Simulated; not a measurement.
# PdSn2Hf2, PBE with spin-orbit coupling: a self-consistent calculation at fixed positions

Program: an electronic-structure code (development build), plane waves with its own PAW datasets. The cell is a crystal's, with a point defect. It was generated, and needn't be a real material.

## Input

Lengths are in Å, energies in eV and positions fractional. Keys for the starting density, mixing and convergence are left out.

```yaml
crystal:
  lattice:
    - [-3.096938, 6.253281, 3.137355]
    - [3.092195, 0.003121, 3.126369]
    - [3.094788, 3.125302, 0.000528]
  atoms:
    - { symbol: Pd, position: [0.239329, 0.756834, 0.47026] }
    - { symbol: Sn, position: [0.008825, 0.991092, 0.016522] }
    - { symbol: Sn, position: [0.507257, 0.51614, 0.00373] }
    - { symbol: Hf, position: [0.142889, 0.400736, 0.228795] }
    - { symbol: Hf, position: [0.611723, 0.898202, 0.196869] }
kpoints:
  mp_grid: { grid: [3, 5, 5], shift: [0.5, 0.0, 0.0] }
magnetization:
  noncollinear: true
  spin_orbit: true
scf:
  occupations: { method: fermi_dirac, width: 0.0367 }
hamiltonian:
  pseudopotentials: { kind: paw_fr }
  xc: pbe
basis:
  ecutwfc: 420
```

## Result

- Free energy: -50504.2129 eV per cell, -10100.8426 eV per atom (its zero depends on the PAW datasets)
- Energy extrapolated to zero smearing: -50504.2042 eV per cell
- Valence electrons: 98
- k-points at the start of the run: 38
- Spin: spinor wavefunctions, with every site's spin moment under 0.01 μB

Electrons near each atom are the smooth valence density's integral over a sphere (radii in Å: Pd 1.40, Sn 1.40, Hf 1.40). The spheres may overlap, only waves up to 11 Å⁻¹ are summed, and the values aren't ionic charges.

| Atom | Electrons |
|---|---|
| Pd 1 | 17.53 |
| Sn 2 | 12.60 |
| Sn 3 | 12.79 |
| Hf 4 | 24.30 |
| Hf 5 | 24.12 |

Long-wave Fourier components of the smooth valence density, as its integral over the cell times exp(-iG·r), in electrons:

| h k l | d, Å | Re | Im |
|---|---|---|---|
| 1 0 0 | 7.205 | -2.26 | -20.0 |
| 0 1 0 | 3.766 | 0.34 | 15.3 |
| 1 0 1 | 3.765 | -10.1 | 16.4 |
| 0 1 1 | 3.738 | 4.70 | -9.31 |
| 2 0 0 | 3.602 | 4.61 | -41.5 |
| 1 1 1 | 3.599 | 3.30 | 32.2 |
| 0 0 1 | 3.598 | 14.8 | -41.0 |
| 1 -1 0 | 3.594 | 0.31 | 35.9 |
| 1 1 0 | 3.129 | -6.13 | 5.00 |
| 2 0 1 | 3.125 | -5.26 | -5.90 |
| 1 -1 -1 | 3.095 | -6.61 | 2.99 |
| 2 1 1 | 2.870 | 4.62 | 4.47 |
| 1 0 -1 | 2.857 | 1.30 | 11.6 |
| 2 -1 0 | 2.853 | 2.93 | 5.72 |

This state isn't known to be the ground state.
